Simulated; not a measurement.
# Hf2Br8, r2SCAN: a self-consistent calculation at fixed positions

Program: an electronic-structure code (development build), plane waves with its own PAW datasets. The cell is a known structure type with other elements put in, at an estimated volume. It was generated, and needn't be a real material.

## Input

Lengths are in Å, energies in eV and positions fractional. Keys for the starting density, mixing and convergence are left out.

```yaml
crystal:
  lattice:
    - [6.539496, 0.0, 0.0]
    - [0.0, 7.624761, 0.0]
    - [-2.091605, 0.0, 6.057277]
  atoms:
    - { symbol: Hf, position: [0.5, 0.33737, 0.25] }
    - { symbol: Hf, position: [0.5, 0.66263, 0.75] }
    - { symbol: Br, position: [0.2742, 0.6063, 0.0029] }
    - { symbol: Br, position: [0.7258, 0.6063, 0.4971] }
    - { symbol: Br, position: [0.7258, 0.3937, 0.9971] }
    - { symbol: Br, position: [0.2742, 0.3937, 0.5029] }
    - { symbol: Br, position: [0.2443, 0.1375, 0.0233] }
    - { symbol: Br, position: [0.7557, 0.1375, 0.4767] }
    - { symbol: Br, position: [0.7557, 0.8625, 0.9767] }
    - { symbol: Br, position: [0.2443, 0.8625, 0.5233] }
kpoints:
  mp_grid: { grid: [3, 3, 3], shift: [0.5, 0.0, 0.5] }
magnetization:
  spin_polarized: false
scf:
  occupations: { method: fermi_dirac }
  lower_state_search: "off"
hamiltonian:
  pseudopotentials: { kind: paw }
  xc: r2scan
basis:
  ecutwfc: 500
```

## Result

- Free energy: -53824.3465 eV per cell, -5382.4346 eV per atom (its zero depends on the PAW datasets)
- Energy extrapolated to zero smearing: -53824.3465 eV per cell
- Valence electrons: 108
- k-points at the start of the run: 10
- Spin: not polarised

Electrons near each atom are the smooth valence density's integral over a sphere (radii in Å: Hf 1.40, Br 1.40). The spheres may overlap, only waves up to 11 Å⁻¹ are summed, and the values aren't ionic charges.

| Atom | Electrons |
|---|---|
| Hf 1 | 24.12 |
| Hf 2 | 24.12 |
| Br 3 | 6.22 |
| Br 4 | 6.22 |
| Br 5 | 6.22 |
| Br 6 | 6.22 |
| Br 7 | 6.21 |
| Br 8 | 6.21 |
| Br 9 | 6.21 |
| Br 10 | 6.21 |

Long-wave Fourier components of the smooth valence density, as the integral over the cell of the density times exp(-iG·r), in electrons:

| h k l | d, Å | Re | Im |
|---|---|---|---|
| 0 1 0 | 7.625 | -28.2 | 0.00 |
| 1 0 0 | 6.181 | -48.7 | 0.00 |
| 1 1 0 | 4.802 | 25.2 | 0.00 |
| 1 -1 0 | 4.802 | 25.2 | 0.00 |
| 0 1 1 | 4.743 | -38.5 | 0.00 |
| 0 1 -1 | 4.743 | 38.5 | 0.00 |
| 1 1 -1 | 4.336 | -38.0 | 0.00 |
| 1 -1 -1 | 4.336 | 38.0 | 0.00 |
| 0 2 0 | 3.812 | -16.9 | 0.00 |
| 1 1 1 | 3.370 | 29.4 | 0.00 |
| 1 -1 1 | 3.370 | -29.4 | 0.00 |
| 1 2 0 | 3.245 | 16.0 | 0.00 |
| 1 -2 0 | 3.245 | 16.0 | 0.00 |
| 0 2 1 | 3.227 | 30.0 | 0.00 |

This state isn't known to be the ground state.
